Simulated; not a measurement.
# Ag2Sb2Li4, a composed functional: a self-consistent calculation at fixed positions

Program: an electronic-structure code (development build), plane waves with its own PAW datasets. The cell is a known structure type with other elements put in, at an estimated volume, with no exact symmetry. It was generated, and needn't be a real material.

## Input

Lengths are in Å, energies in eV and positions fractional. Keys for the starting density, mixing and convergence are left out.

```yaml
crystal:
  lattice:
    - [-3.22478759, 6.54928554, 3.41246104]
    - [3.25586569, 0.0448566, 3.35382693]
    - [3.34603083, 3.35791916, -0.04530854]
  atoms:
    - { symbol: Ag, position: [0.432753, 0.180934, 0.628819] }
    - { symbol: Ag, position: [0.89626, 0.72212, 0.749781] }
    - { symbol: Sb, position: [0.974276, 0.948346, 0.02415] }
    - { symbol: Sb, position: [0.47627, 0.441033, 0.992709] }
    - { symbol: Li, position: [0.114163, 0.412843, 0.283426] }
    - { symbol: Li, position: [0.660322, 0.931517, 0.221777] }
    - { symbol: Li, position: [0.265543, 0.69832, 0.606871] }
    - { symbol: Li, position: [0.731003, 0.235813, 0.4671] }
kpoints:
  mp_grid: { grid: [3, 5, 5], shift: [0.0, 0.5, 0.5] }
magnetization:
  spin_polarized: false
scf:
  occupations: { method: fermi_dirac, width: 0.0585 }
  lower_state_search: "off"
hamiltonian:
  pseudopotentials: { kind: paw }
  xc: { exchange: rpbe, correlation: lyp }
basis:
  ecutwfc: 420
```

## Result

- Free energy: -28991.9584 eV per cell, -3623.9948 eV per atom (its zero depends on the PAW datasets)
- Energy extrapolated to zero smearing: -28991.9583 eV per cell
- Valence electrons: 80
- k-points at the start of the run: 38
- Spin: not polarised

Electrons near each atom are the smooth valence density's integral over a sphere (radii in Å: Ag 1.40, Sb 1.40, Li 1.40). The spheres may overlap, only waves up to 11 Å⁻¹ are summed, and the values aren't ionic charges.

| Atom | Electrons |
|---|---|
| Ag 1 | 18.25 |
| Ag 2 | 18.33 |
| Sb 3 | 13.50 |
| Sb 4 | 13.32 |
| Li 5 | 2.72 |
| Li 6 | 2.89 |
| Li 7 | 2.66 |
| Li 8 | 2.84 |

Long-wave Fourier components of the smooth valence density, as the integral over the cell of the density times exp(-iG·r), in electrons:

| h k l | d, Å | Re | Im |
|---|---|---|---|
| 1 0 0 | 7.647 | -2.08 | 4.17 |
| 1 0 1 | 4.041 | 7.09 | 3.84 |
| 0 1 0 | 4.036 | 3.53 | 0.33 |
| 0 1 1 | 3.991 | -9.27 | 9.06 |
| 0 0 1 | 3.920 | 7.60 | 21.1 |
| 1 1 1 | 3.850 | 7.81 | -12.2 |
| 2 0 0 | 3.824 | 29.1 | 27.4 |
| 1 -1 0 | 3.780 | 22.4 | -26.6 |
| 1 1 0 | 3.390 | -2.94 | 30.1 |
| 2 0 1 | 3.304 | -8.77 | 8.00 |
| 1 -1 -1 | 3.291 | -2.53 | -0.14 |
| 1 0 -1 | 3.114 | 9.77 | 4.45 |
| 2 1 1 | 3.067 | -4.08 | -2.43 |
| 2 -1 0 | 2.977 | 6.87 | 7.04 |

This state isn't known to be the ground state.
